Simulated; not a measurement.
# RbHg4P3, BLYP: a self-consistent calculation at fixed positions

Program: an electronic-structure code (development build), plane waves with its own PAW datasets. The cell is a known structure type with other elements put in, at an estimated volume. It was generated, and needn't be a real material.

## Input

Lengths are in Å, energies in eV and positions fractional. Keys for the starting density, mixing and convergence are left out.

```yaml
crystal:
  lattice:
    - [4.450645, 0.0, 0.0]
    - [0.0, 4.450645, 0.0]
    - [0.0, 0.0, 11.039721]
  atoms:
    - { symbol: Rb, position: [0.0, 0.0, 0.5] }
    - { symbol: Hg, position: [0.0, 0.5, 0.15773] }
    - { symbol: Hg, position: [0.5, 0.0, 0.15773] }
    - { symbol: Hg, position: [0.0, 0.5, 0.84227] }
    - { symbol: Hg, position: [0.5, 0.0, 0.84227] }
    - { symbol: P, position: [0.5, 0.5, 0.28642] }
    - { symbol: P, position: [0.5, 0.5, 0.71358] }
    - { symbol: P, position: [0.0, 0.0, 0.0] }
kpoints:
  mp_grid: { grid: [4, 4, 2], shift: [0.0, 0.0, 0.0] }
magnetization:
  spin_polarized: false
scf:
  occupations: { method: fermi_dirac }
  lower_state_search: "off"
hamiltonian:
  pseudopotentials: { kind: paw }
  xc: blyp
basis:
  ecutwfc: 420
```

## Result

- Free energy: -60920.3866 eV per cell, -7615.0483 eV per atom (its zero depends on the PAW datasets)
- Energy extrapolated to zero smearing: -60920.3408 eV per cell
- Valence electrons: 104
- k-points at the start of the run: 12
- Spin: not polarised

Electrons near each atom are the smooth valence density's integral over a sphere (radii in Å: Rb 1.40, Hg 1.40, P 1.39). The spheres may overlap, only waves up to 11 Å⁻¹ are summed, and the values aren't ionic charges.

| Atom | Electrons |
|---|---|
| Rb 1 | 7.42 |
| Hg 2 | 18.62 |
| Hg 3 | 18.62 |
| Hg 4 | 18.62 |
| Hg 5 | 18.62 |
| P 6 | 4.38 |
| P 7 | 4.38 |
| P 8 | 4.37 |

Long-wave Fourier components of the smooth valence density, as its integral over the cell times exp(-iG·r), in electrons:

| h k l | d, Å | Re | Im |
|---|---|---|---|
| 0 0 1 | 11.040 | 36.4 | 0.00 |
| 0 0 2 | 5.520 | -23.7 | 0.00 |
| 0 1 0 | 4.451 | 2.67 | 0.00 |
| 1 0 0 | 4.451 | 2.67 | 0.00 |
| 0 1 1 | 4.128 | -1.29 | 0.00 |
| 0 1 -1 | 4.128 | -1.29 | 0.00 |
| 1 0 1 | 4.128 | -1.29 | 0.00 |
| 1 0 -1 | 4.128 | -1.29 | 0.00 |
| 0 0 3 | 3.680 | -56.1 | 0.00 |
| 0 1 2 | 3.465 | 11.4 | 0.00 |
| 0 1 -2 | 3.465 | 11.4 | 0.00 |
| 1 0 2 | 3.465 | 11.4 | 0.00 |
| 1 0 -2 | 3.465 | 11.4 | 0.00 |
| 1 1 0 | 3.147 | -41.5 | 0.00 |

This state isn't known to be the ground state.
